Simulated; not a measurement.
# Bi4Th2, a composed functional +U: a self-consistent calculation at fixed positions

Program: an electronic-structure code (development build), plane waves with its own PAW datasets. The cell is strained, with displaced atoms. It was generated, and needn't be a real material.

## Input

Lengths are in Å, energies in eV and positions fractional. Keys for the starting density, mixing and convergence are left out.

```yaml
crystal:
  lattice:
    - [4.525961, -0.069004, -0.008648]
    - [-0.069004, 4.486216, 0.018335]
    - [-0.0179, 0.037951, 9.439451]
  atoms:
    - { symbol: Bi, position: [0.967699, 0.011868, 0.01246] }
    - { symbol: Bi, position: [0.557789, 0.550879, 0.980771] }
    - { symbol: Bi, position: [0.472824, 0.98385, 0.656225] }
    - { symbol: Bi, position: [0.987515, 0.482564, 0.361822] }
    - { symbol: Th, position: [0.511813, 0.98445, 0.285706] }
    - { symbol: Th, position: [0.003557, 0.498646, 0.69866] }
kpoints:
  mp_grid: { grid: [4, 4, 2], shift: [0.0, 0.0, 0.5] }
magnetization:
  spin_polarized: false
scf:
  occupations: { method: fermi_dirac }
  lower_state_search: "off"
hamiltonian:
  pseudopotentials: { kind: paw }
  xc: { exchange: b88, correlation: none }
  hubbard:
    projectors: all-electron-ortho-atomic
    sites: [{ species: Th, l: f, u_eff: 2.35 }]
basis:
  ecutwfc: 420
```

## Result

- Free energy: -75469.5775 eV per cell, -12578.2629 eV per atom (its zero depends on the PAW datasets)
- Energy extrapolated to zero smearing: -75469.5382 eV per cell
- Valence electrons: 84
- k-points at the start of the run: 16
- Spin: not polarised

Electrons near each atom are the smooth valence density's integral over a sphere (radii in Å: Bi 1.40, Th 1.40). The spheres may overlap, only waves up to 11 Å⁻¹ are summed, and the values aren't ionic charges.

| Atom | Electrons |
|---|---|
| Bi 1 | 13.00 |
| Bi 2 | 12.99 |
| Bi 3 | 13.12 |
| Bi 4 | 13.12 |
| Th 5 | 8.45 |
| Th 6 | 8.49 |

Eigenvalues of the Hubbard occupation matrices (for one spin):

- Th 5 5f: 0.02 0.02 0.02 0.02 0.03 0.04 0.05
- Th 6 5f: 0.02 0.02 0.02 0.03 0.04 0.05 0.06

Long-wave Fourier components of the smooth valence density, as the integral over the cell of the density times exp(-iG·r), in electrons:

| h k l | d, Å | Re | Im |
|---|---|---|---|
| 0 0 1 | 9.439 | 5.21 | 1.26 |
| 0 0 2 | 4.720 | 3.62 | 0.41 |
| 1 0 0 | 4.524 | 0.67 | 5.48 |
| 0 1 0 | 4.484 | 0.48 | 3.14 |
| 1 0 -1 | 4.086 | -3.52 | 12.8 |
| 1 0 1 | 4.074 | 1.32 | -0.58 |
| 0 1 1 | 4.063 | 0.51 | 5.30 |
| 0 1 -1 | 4.038 | 3.60 | -0.40 |
| 1 0 -2 | 3.272 | 5.52 | -3.81 |
| 0 1 2 | 3.264 | -0.93 | -13.8 |
| 1 0 2 | 3.260 | 0.07 | 13.6 |
| 0 1 -2 | 3.238 | -2.56 | 16.6 |
| 1 -1 0 | 3.235 | -8.93 | 2.53 |
| 0 0 3 | 3.146 | 37.0 | -0.74 |

This state isn't known to be the ground state.
